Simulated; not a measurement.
# Bi4In4Li2SnZn, a composed functional: a self-consistent calculation at fixed positions

Program: an electronic-structure code (development build), plane waves with its own PAW datasets. The cell is a stack of two films. It was generated, and needn't be a real material.

## Input

Lengths are in Å, energies in eV and positions fractional. Keys for the starting density, mixing and convergence are left out.

```yaml
crystal:
  lattice:
    - [4.829726, -0.124165, -0.155388]
    - [-0.127232, 4.619953, 0.107254]
    - [-0.466441, 0.314194, 13.864331]
  atoms:
    - { symbol: Bi, position: [0.464245, 0.727628, 0.11317] }
    - { symbol: Bi, position: [0.46578, 0.779537, 0.43371] }
    - { symbol: Bi, position: [0.678985, 0.281682, 0.279201] }
    - { symbol: Bi, position: [0.623369, 0.219202, 0.646823] }
    - { symbol: In, position: [0.043622, 0.74794, 0.265459] }
    - { symbol: In, position: [0.016436, 0.707843, 0.640745] }
    - { symbol: In, position: [0.029927, 0.251683, 0.078931] }
    - { symbol: In, position: [0.033839, 0.241149, 0.450329] }
    - { symbol: Li, position: [0.320575, 0.348048, 0.911681] }
    - { symbol: Li, position: [0.845189, 0.863839, 0.917177] }
    - { symbol: Sn, position: [0.322427, 0.875062, 0.792421] }
    - { symbol: Zn, position: [0.763699, 0.384477, 0.786063] }
kpoints:
  mp_grid: { grid: [4, 4, 2], shift: [0.0, 0.0, 0.0] }
magnetization:
  spin_polarized: false
scf:
  occupations: { method: fermi_dirac }
  lower_state_search: "off"
hamiltonian:
  pseudopotentials: { kind: paw }
  xc: { exchange: { rpw86: 0.43, slater: 0.57 }, correlation: pbesol }
basis:
  ecutwfc: 420
```

## Result

- Free energy: -80550.5214 eV per cell, -6712.5435 eV per atom (its zero depends on the PAW datasets)
- Energy extrapolated to zero smearing: -80550.4426 eV per cell
- Valence electrons: 144
- k-points at the start of the run: 20
- Spin: not polarised

Electrons near each atom are the smooth valence density's integral over a sphere (radii in Å: Bi 1.40, In 1.40, Li 1.40, Sn 1.40, Zn 1.40). The spheres may overlap, only waves up to 11 Å⁻¹ are summed, and the values aren't ionic charges.

| Atom | Electrons |
|---|---|
| Bi 1 | 12.84 |
| Bi 2 | 12.81 |
| Bi 3 | 12.94 |
| Bi 4 | 13.13 |
| In 5 | 11.54 |
| In 6 | 11.54 |
| In 7 | 11.41 |
| In 8 | 11.44 |
| Li 9 | 2.60 |
| Li 10 | 2.51 |
| Sn 11 | 12.34 |
| Zn 12 | 11.61 |

Long-wave Fourier components of the smooth valence density, as its integral over the cell times exp(-iG·r), in electrons:

| h k l | d, Å | Re | Im |
|---|---|---|---|
| 0 0 1 | 13.832 | -12.6 | -3.14 |
| 0 0 2 | 6.916 | -21.0 | -7.34 |
| 1 0 0 | 4.817 | 1.13 | 5.45 |
| 1 0 -1 | 4.642 | 1.38 | -2.01 |
| 0 1 0 | 4.612 | -1.59 | 0.60 |
| 0 0 3 | 4.611 | -1.05 | -21.0 |
| 1 0 1 | 4.461 | -4.00 | -8.57 |
| 0 1 1 | 4.433 | 1.16 | 2.87 |
| 0 1 -1 | 4.319 | -5.76 | -1.05 |
| 1 0 -2 | 4.077 | 0.14 | -9.68 |
| 0 1 2 | 3.916 | 4.42 | -0.17 |
| 1 0 2 | 3.839 | 5.52 | -16.1 |
| 0 1 -2 | 3.763 | 3.20 | -6.87 |
| 0 0 4 | 3.458 | -3.39 | -6.53 |

This state isn't known to be the ground state.
